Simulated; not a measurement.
# Ba2Nb2In2F2, LDA +U: a self-consistent calculation at fixed positions

Program: an electronic-structure code (development build), plane waves with its own PAW datasets. The cell is a known structure type with other elements put in, at an estimated volume. It was generated, and needn't be a real material.

## Input

Lengths are in Å, energies in eV and positions fractional. Keys for the starting density, mixing and convergence are left out.

```yaml
crystal:
  lattice:
    - [4.39209, 0.0, 0.0]
    - [0.0, 4.39209, 0.0]
    - [0.0, 0.0, 9.342016]
  atoms:
    - { symbol: Ba, position: [0.25, 0.25, 0.35865] }
    - { symbol: Ba, position: [0.75, 0.75, 0.64135] }
    - { symbol: Nb, position: [0.25, 0.75, 0.0] }
    - { symbol: Nb, position: [0.75, 0.25, 0.0] }
    - { symbol: In, position: [0.25, 0.25, 0.81486] }
    - { symbol: In, position: [0.75, 0.75, 0.18514] }
    - { symbol: F, position: [0.25, 0.75, 0.5] }
    - { symbol: F, position: [0.75, 0.25, 0.5] }
kpoints:
  mp_grid: { grid: [4, 4, 2], shift: [0.5, 0.5, 0.5] }
magnetization:
  spin_polarized: true
scf:
  occupations: { method: fermi_dirac }
hamiltonian:
  pseudopotentials: { kind: paw }
  xc: lda
  hubbard:
    projectors: all-electron-ortho-atomic
    sites: [{ species: Nb, l: d, u_eff: 1.67 }]
    double_counting: amf
basis:
  ecutwfc: 420
```

## Result

- Free energy: -32950.5838 eV per cell, -4118.8230 eV per atom (its zero depends on the PAW datasets)
- Energy extrapolated to zero smearing: -32950.4742 eV per cell
- Valence electrons: 86
- k-points at the start of the run: 3
- Spin: collinear, with every site's spin moment under 0.01 μB

Electrons near each atom are the smooth valence density's integral over a sphere (radii in Å: Ba 1.40, Nb 1.40, In 1.40, F 0.96). The spheres may overlap, only waves up to 11 Å⁻¹ are summed, and the values aren't ionic charges.

| Atom | Electrons |
|---|---|
| Ba 1 | 7.42 |
| Ba 2 | 7.42 |
| Nb 3 | 11.24 |
| Nb 4 | 11.24 |
| In 5 | 11.77 |
| In 6 | 11.77 |
| F 7 | 6.70 |
| F 8 | 6.70 |

Long-wave Fourier components of the smooth valence density, as its integral over the cell times exp(-iG·r), in electrons:

| h k l | d, Å | Re | Im |
|---|---|---|---|
| 0 0 1 | 9.342 | 9.08 | 0.00 |
| 0 0 2 | 4.671 | 15.6 | 0.00 |
| 0 1 1 | 3.975 | 8.99 | 0.00 |
| 0 1 -1 | 3.975 | -8.99 | 0.00 |
| 1 0 1 | 3.975 | 8.99 | 0.00 |
| 1 0 -1 | 3.975 | -8.99 | 0.00 |
| 0 1 2 | 3.200 | 19.2 | 0.00 |
| 0 1 -2 | 3.200 | -19.2 | 0.00 |
| 1 0 2 | 3.200 | 19.2 | 0.00 |
| 1 0 -2 | 3.200 | -19.2 | 0.00 |
| 0 0 3 | 3.114 | -5.43 | 0.00 |
| 1 1 0 | 3.106 | 2.28 | 0.00 |
| 1 -1 0 | 3.106 | -2.28 | 0.00 |
| 1 1 1 | 2.947 | 0.56 | 0.00 |

This state isn't known to be the ground state.
